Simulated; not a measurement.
# Sn2Yb4, r2SCAN +U: a self-consistent calculation at fixed positions

Program: an electronic-structure code (development build), plane waves with its own PAW datasets. The cell is a known structure type with other elements put in, at an estimated volume. It was generated, and needn't be a real material.

## Input

Lengths are in Å, energies in eV and positions fractional. Keys for the starting density, mixing and convergence are left out.

```yaml
crystal:
  lattice:
    - [2.58080395, 4.47008006, 0.0]
    - [-2.58080395, 4.47008006, 0.0]
    - [0.0, 0.0, 6.42915927]
  atoms:
    - { symbol: Sn, position: [0.3333, 0.3334, 0.25] }
    - { symbol: Sn, position: [0.6666, 0.6667, 0.75] }
    - { symbol: Yb, position: [0.3333, 0.3334, 0.75] }
    - { symbol: Yb, position: [0.6666, 0.6667, 0.25] }
    - { symbol: Yb, position: [0.0, 0.0, 0.0] }
    - { symbol: Yb, position: [0.0, 0.0, 0.5] }
kpoints:
  mp_grid: { grid: [4, 4, 3], shift: [0.0, 0.0, 0.0] }
magnetization:
  spin_polarized: true
scf:
  occupations: { method: fermi_dirac }
hamiltonian:
  pseudopotentials: { kind: paw }
  xc: r2scan
  hubbard:
    projectors: all-electron-ortho-atomic
    sites: [{ species: Yb, l: f, u_eff: 5.74 }]
basis:
  ecutwfc: 500
```

## Result

- Free energy: -67302.8060 eV per cell, -11217.1343 eV per atom (its zero depends on the PAW datasets)
- Energy extrapolated to zero smearing: -67302.7876 eV per cell
- Valence electrons: 124
- k-points at the start of the run: 14
- Spin: collinear, with every site's spin moment under 0.01 μB

Electrons near each atom are the smooth valence density's integral over a sphere (radii in Å: Sn 1.40, Yb 1.40). The spheres may overlap, only waves up to 11 Å⁻¹ are summed, and the values aren't ionic charges.

| Atom | Electrons |
|---|---|
| Sn 1 | 12.51 |
| Sn 2 | 12.51 |
| Yb 3 | 22.25 |
| Yb 4 | 22.25 |
| Yb 5 | 22.18 |
| Yb 6 | 22.18 |

Long-wave Fourier components of the smooth valence density, as its integral over the cell times exp(-iG·r), in electrons:

| h k l | d, Å | Re | Im |
|---|---|---|---|
| 0 1 0 | 4.470 | 8.91 | 0.01 |
| 1 0 0 | 4.470 | 8.91 | -0.01 |
| 1 1 0 | 4.470 | 8.93 | 0.00 |
| 0 1 1 | 3.670 | 15.0 | 0.00 |
| 0 1 -1 | 3.670 | -15.0 | 0.00 |
| 1 0 1 | 3.670 | 15.0 | 0.00 |
| 1 0 -1 | 3.670 | -15.0 | 0.00 |
| 1 1 1 | 3.670 | -15.0 | 0.00 |
| 1 1 -1 | 3.670 | 15.0 | 0.00 |
| 0 0 2 | 3.215 | -17.5 | 0.00 |
| 0 1 2 | 2.610 | 52.5 | -0.01 |
| 0 1 -2 | 2.610 | 52.5 | -0.01 |
| 1 0 2 | 2.610 | 52.5 | 0.01 |
| 1 0 -2 | 2.610 | 52.5 | 0.01 |

This state isn't known to be the ground state.
